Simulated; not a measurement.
# Sc2Br6, a composed functional: a self-consistent calculation at fixed positions

Program: an electronic-structure code (development build), plane waves with its own PAW datasets. The cell is a known structure type with other elements put in, at an estimated volume. It was generated, and needn't be a real material.

## Input

Lengths are in Å, energies in eV and positions fractional. Keys for the starting density, mixing and convergence are left out.

```yaml
crystal:
  lattice:
    - [3.415238, 5.915365, 0.0]
    - [-3.415238, 5.915365, 0.0]
    - [0.0, 0.0, 5.236699]
  atoms:
    - { symbol: Sc, position: [0.3333, 0.3334, 0.25] }
    - { symbol: Sc, position: [0.6666, 0.6667, 0.75] }
    - { symbol: Br, position: [0.833, 0.833, 0.25] }
    - { symbol: Br, position: [0.167, 0.666, 0.75] }
    - { symbol: Br, position: [0.334, 0.833, 0.25] }
    - { symbol: Br, position: [0.167, 0.167, 0.75] }
    - { symbol: Br, position: [0.833, 0.334, 0.25] }
    - { symbol: Br, position: [0.666, 0.167, 0.75] }
kpoints:
  mp_grid: { grid: [3, 3, 4], shift: [0.0, 0.0, 0.0] }
magnetization:
  spin_polarized: false
scf:
  occupations: { method: fermi_dirac }
  lower_state_search: "off"
hamiltonian:
  pseudopotentials: { kind: paw }
  xc: { exchange: pbe, correlation: none }
basis:
  ecutwfc: 420
```

## Result

- Free energy: -20647.8673 eV per cell, -2580.9834 eV per atom (its zero depends on the PAW datasets)
- Energy extrapolated to zero smearing: -20647.8536 eV per cell
- Valence electrons: 64
- k-points at the start of the run: 12
- Spin: not polarised

Electrons near each atom are the smooth valence density's integral over a sphere (radii in Å: Sc 1.40, Br 1.40). The spheres may overlap, only waves up to 11 Å⁻¹ are summed, and the values aren't ionic charges.

| Atom | Electrons |
|---|---|
| Sc 1 | 8.99 |
| Sc 2 | 8.99 |
| Br 3 | 6.03 |
| Br 4 | 6.02 |
| Br 5 | 6.02 |
| Br 6 | 6.03 |
| Br 7 | 6.02 |
| Br 8 | 6.02 |

Long-wave Fourier components of the smooth valence density, as its integral over the cell times exp(-iG·r), in electrons:

| h k l | d, Å | Re | Im |
|---|---|---|---|
| 0 1 0 | 5.915 | -3.41 | 0.00 |
| 1 0 0 | 5.915 | -3.41 | 0.00 |
| 1 1 0 | 5.915 | -3.40 | 0.00 |
| 0 1 1 | 3.921 | -5.34 | 0.00 |
| 0 1 -1 | 3.921 | 5.34 | 0.00 |
| 1 0 1 | 3.921 | -5.34 | 0.00 |
| 1 0 -1 | 3.921 | 5.34 | 0.00 |
| 1 1 1 | 3.921 | 5.34 | 0.00 |
| 1 1 -1 | 3.921 | -5.34 | 0.00 |
| 1 -1 0 | 3.415 | 6.57 | 0.01 |
| 1 2 0 | 3.415 | 6.57 | 0.00 |
| 2 1 0 | 3.415 | 6.57 | 0.00 |
| 0 2 0 | 2.958 | -14.5 | 0.00 |
| 2 0 0 | 2.958 | -14.5 | 0.00 |

This state isn't known to be the ground state.
